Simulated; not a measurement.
# AlC2OClH6, r2SCAN: a self-consistent calculation at fixed positions

Program: an electronic-structure code (development build), plane waves with its own PAW datasets. The system is an isolated atom, molecule or cluster in a periodic box.

## Input

Lengths are in Å, energies in eV and positions fractional. Keys for the starting density, mixing and convergence are left out.

```yaml
crystal:
  lattice:
    - [13.52105, 0.0, 0.0]
    - [0.0, 12.144049, 0.0]
    - [0.0, 0.0, 11.863099]
  atoms:
    - { symbol: Al, position: [0.603509718, 0.469301137, 0.471604705], spin: 0.2 }
    - { symbol: C, position: [0.464562233, 0.437690362, 0.422354465], spin: 0.2 }
    - { symbol: O, position: [0.41048268, 0.401660607, 0.516197187], spin: 0.2 }
    - { symbol: C, position: [0.366303546, 0.497690634, 0.558814045], spin: 0.2 }
    - { symbol: Cl, position: [0.630790448, 0.628724908, 0.566609986], spin: 0.2 }
    - { symbol: H, position: [0.686789089, 0.400404456, 0.4404752] }
    - { symbol: H, position: [0.434718623, 0.504617197, 0.38129897] }
    - { symbol: H, position: [0.470847727, 0.371275092, 0.369018922] }
    - { symbol: H, position: [0.313210911, 0.538046387, 0.496963717] }
    - { symbol: H, position: [0.420813399, 0.556731844, 0.588607646] }
    - { symbol: H, position: [0.317857695, 0.475355323, 0.630981078] }
kpoints:
  mp_grid: { grid: [1, 1, 1], shift: [0.0, 0.0, 0.0] }
magnetization:
  spin_polarized: true
scf:
  occupations: { method: gaussian, width: 0.0403 }
hamiltonian:
  pseudopotentials: { kind: paw }
  xc: r2scan
basis:
  ecutwfc: 500
total_charge: 1
```

## Result

- Free energy: -2784.8962 eV per cell, -253.1724 eV per atom (its zero depends on the PAW datasets)
- Energy extrapolated to zero smearing: -2784.8962 eV per cell
- Valence electrons: 29
- k-points at the start of the run: 1
- Spin: collinear
- Total spin moment of the cell: about 1.0 μB

Electrons near each atom are the smooth valence density's integral over a sphere (radii in Å: Al 1.40, C 1.06, O 0.95, Cl 1.28, H 0.66). The spheres may overlap, only waves up to 11 Å⁻¹ are summed, and the values aren't ionic charges. The spin moments are the program's own, from other spheres that don't overlap.

| Atom | Electrons | Spin moment, μB |
|---|---|---|
| Al 1 | 2.28 | 0.00 |
| C 2 | 4.77 | 0.05 |
| O 3 | 5.88 | 0.30 |
| C 4 | 4.76 | 0.00 |
| Cl 5 | 6.13 | 0.10 |
| H 6 | 0.72 | 0.04 |
| H 7 | 0.95 | 0.01 |
| H 8 | 0.95 | 0.01 |
| H 9 | 0.81 | 0.01 |
| H 10 | 0.87 | 0.02 |
| H 11 | 0.85 | 0.00 |

Long-wave Fourier components of the smooth valence density, as its integral over the cell times exp(-iG·r), in electrons:

| h k l | d, Å | Re | Im |
|---|---|---|---|
| 1 0 0 | 13.521 | -21.4 | -2.14 |
| 0 1 0 | 12.144 | -23.9 | -1.24 |
| 0 0 1 | 11.863 | -25.6 | 2.06 |
| 1 1 0 | 9.035 | 12.9 | 5.00 |
| 1 -1 0 | 9.035 | 22.3 | 1.34 |
| 1 0 1 | 8.917 | 18.8 | 1.38 |
| 1 0 -1 | 8.917 | 18.8 | 2.59 |
| 0 1 1 | 8.486 | 18.1 | -0.19 |
| 0 1 -1 | 8.486 | 24.1 | 2.71 |
| 1 1 1 | 7.188 | -9.56 | -5.88 |
| 1 1 -1 | 7.188 | -13.1 | -3.28 |
| 1 -1 1 | 7.188 | -22.5 | 0.74 |
| 1 -1 -1 | 7.188 | -17.0 | -2.96 |
| 2 0 0 | 6.761 | 5.31 | 4.50 |

This state isn't known to be the ground state.
